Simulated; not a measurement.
# Be2Ga2N, PBE: a self-consistent calculation at fixed positions

Program: an electronic-structure code (development build), plane waves with its own PAW datasets. The cell is a crystal's, with a point defect. It was generated, and needn't be a real material.

## Input

Lengths are in Å, energies in eV and positions fractional. Keys for the starting density, mixing and convergence are left out.

```yaml
crystal:
  lattice:
    - [-2.346317, -0.048401, 2.407675]
    - [2.360079, -0.057718, 2.421437]
    - [-0.009317, 4.708997, -0.106119]
  atoms:
    - { symbol: Be, position: [0.005676, 0.983388, 0.014375] }
    - { symbol: Be, position: [0.531082, 0.503765, 0.504615] }
    - { symbol: Ga, position: [0.976105, 0.530928, 0.246753] }
    - { symbol: Ga, position: [0.494605, 0.983961, 0.733569] }
    - { symbol: "N", position: [0.0112, 0.51548, 0.701486] }
kpoints:
  mp_grid: { grid: [5, 5, 4], shift: [0.0, 0.5, 0.5] }
magnetization:
  spin_polarized: false
scf:
  occupations: { method: fermi_dirac }
  lower_state_search: "off"
hamiltonian:
  pseudopotentials: { kind: paw }
  xc: pbe
basis:
  ecutwfc: 420
```

## Result

- Free energy: -8129.2608 eV per cell, -1625.8522 eV per atom (its zero depends on the PAW datasets)
- Energy extrapolated to zero smearing: -8129.2425 eV per cell
- Valence electrons: 35
- k-points at the start of the run: 50
- Spin: not polarised

Electrons near each atom are the smooth valence density's integral over a sphere (radii in Å: Be 1.31, Ga 1.40, N 1.02). The spheres may overlap, only waves up to 11 Å⁻¹ are summed, and the values aren't ionic charges.

| Atom | Electrons |
|---|---|
| Be 1 | 2.61 |
| Be 2 | 3.14 |
| Ga 3 | 12.59 |
| Ga 4 | 12.54 |
| N 5 | 4.77 |

Long-wave Fourier components of the smooth valence density, as its integral over the cell times exp(-iG·r), in electrons:

| h k l | d, Å | Re | Im |
|---|---|---|---|
| 0 0 1 | 4.705 | -2.15 | 3.77 |
| 0 1 0 | 3.379 | -3.43 | 3.31 |
| 1 0 0 | 3.360 | 3.43 | 1.02 |
| 0 1 -1 | 2.790 | 0.29 | -14.2 |
| 1 0 -1 | 2.772 | -0.69 | 14.2 |
| 0 1 1 | 2.701 | 1.28 | 13.7 |
| 1 0 1 | 2.699 | 2.81 | -14.0 |
| 1 1 0 | 2.413 | -18.0 | -0.31 |
| 1 -1 0 | 2.353 | -17.3 | -2.26 |
| 0 0 2 | 2.353 | -17.1 | -3.54 |
| 1 1 -1 | 2.187 | 0.34 | 2.33 |
| 1 1 1 | 2.109 | 2.15 | -1.97 |
| 1 -1 1 | 2.108 | -1.65 | -2.66 |
| 1 -1 -1 | 2.102 | 4.12 | 2.46 |

This state isn't known to be the ground state.
